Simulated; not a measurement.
# Fe6Ga6Sc, PBE: a self-consistent calculation at fixed positions

Program: an electronic-structure code (development build), plane waves with its own PAW datasets. The cell is a slab in vacuum. It was generated, and needn't be a real material.

## Input

Lengths are in Å, energies in eV and positions fractional. Keys for the starting density, mixing and convergence are left out.

```yaml
crystal:
  lattice:
    - [6.316321, 0.0, 0.0]
    - [-1.039275, 6.263516, 0.0]
    - [0.0, 0.0, 16.727149]
  atoms:
    - { symbol: Fe, position: [0.864037, 0.688168, 0.079467] }
    - { symbol: Fe, position: [0.306311, 0.158636, 0.079829] }
    - { symbol: Ga, position: [0.216194, 0.784501, 0.041538] }
    - { symbol: Ga, position: [0.976856, 0.043669, 0.127068] }
    - { symbol: Ga, position: [0.540697, 0.137772, 0.2101] }
    - { symbol: Ga, position: [0.851788, 0.473919, 0.215963] }
    - { symbol: Sc, position: [0.2429, 0.802387, 0.215545] }
    - { symbol: Ga, position: [0.710393, 0.301316, 0.038643] }
    - { symbol: Ga, position: [0.474538, 0.523523, 0.133771] }
    - { symbol: Fe, position: [0.101654, 0.435586, 0.07764] }
    - { symbol: Fe, position: [0.208584, 0.287066, 0.20556] }
    - { symbol: Fe, position: [0.620856, 0.969502, 0.087941] }
    - { symbol: Fe, position: [0.72131, 0.802692, 0.210329] }
kpoints:
  mp_grid: { grid: [3, 3, 1], shift: [0.0, 0.5, 0.0] }
magnetization:
  spin_polarized: false
scf:
  occupations: { method: fermi_dirac }
  lower_state_search: "off"
hamiltonian:
  pseudopotentials: { kind: paw }
  xc: pbe
basis:
  ecutwfc: 420
```

## Result

- Free energy: -51708.6186 eV per cell, -3977.5860 eV per atom (its zero depends on the PAW datasets)
- Energy extrapolated to zero smearing: -51708.2426 eV per cell
- Valence electrons: 185
- k-points at the start of the run: 5
- Spin: not polarised

Electrons near each atom are the smooth valence density's integral over a sphere (radii in Å: Fe 1.40, Ga 1.40, Sc 1.40). The spheres may overlap, only waves up to 11 Å⁻¹ are summed, and the values aren't ionic charges.

| Atom | Electrons |
|---|---|
| Fe 1 | 15.90 |
| Fe 2 | 16.01 |
| Ga 3 | 12.24 |
| Ga 4 | 12.64 |
| Ga 5 | 12.25 |
| Ga 6 | 12.06 |
| Sc 7 | 9.45 |
| Ga 8 | 12.12 |
| Ga 9 | 12.27 |
| Fe 10 | 15.91 |
| Fe 11 | 15.75 |
| Fe 12 | 15.94 |
| Fe 13 | 15.71 |

Long-wave Fourier components of the smooth valence density, as its integral over the cell times exp(-iG·r), in electrons:

| h k l | d, Å | Re | Im |
|---|---|---|---|
| 0 0 1 | 16.727 | 114 | -122 |
| 0 0 2 | 8.364 | -5.66 | -119 |
| 0 1 0 | 6.263 | 2.29 | -5.35 |
| 1 0 0 | 6.231 | 2.52 | 1.78 |
| 0 1 1 | 5.866 | -1.87 | -5.49 |
| 0 1 -1 | 5.866 | 5.44 | -1.58 |
| 1 0 1 | 5.839 | 7.37 | -0.32 |
| 1 0 -1 | 5.839 | 1.54 | -2.20 |
| 0 0 3 | 5.576 | -39.7 | -42.6 |
| 0 1 2 | 5.013 | -4.31 | -3.06 |
| 0 1 -2 | 5.013 | 4.22 | 3.99 |
| 1 0 2 | 4.997 | 6.60 | -7.26 |
| 1 0 -2 | 4.997 | 7.24 | -2.58 |
| 1 -1 0 | 4.830 | 0.28 | -6.66 |

This state isn't known to be the ground state.
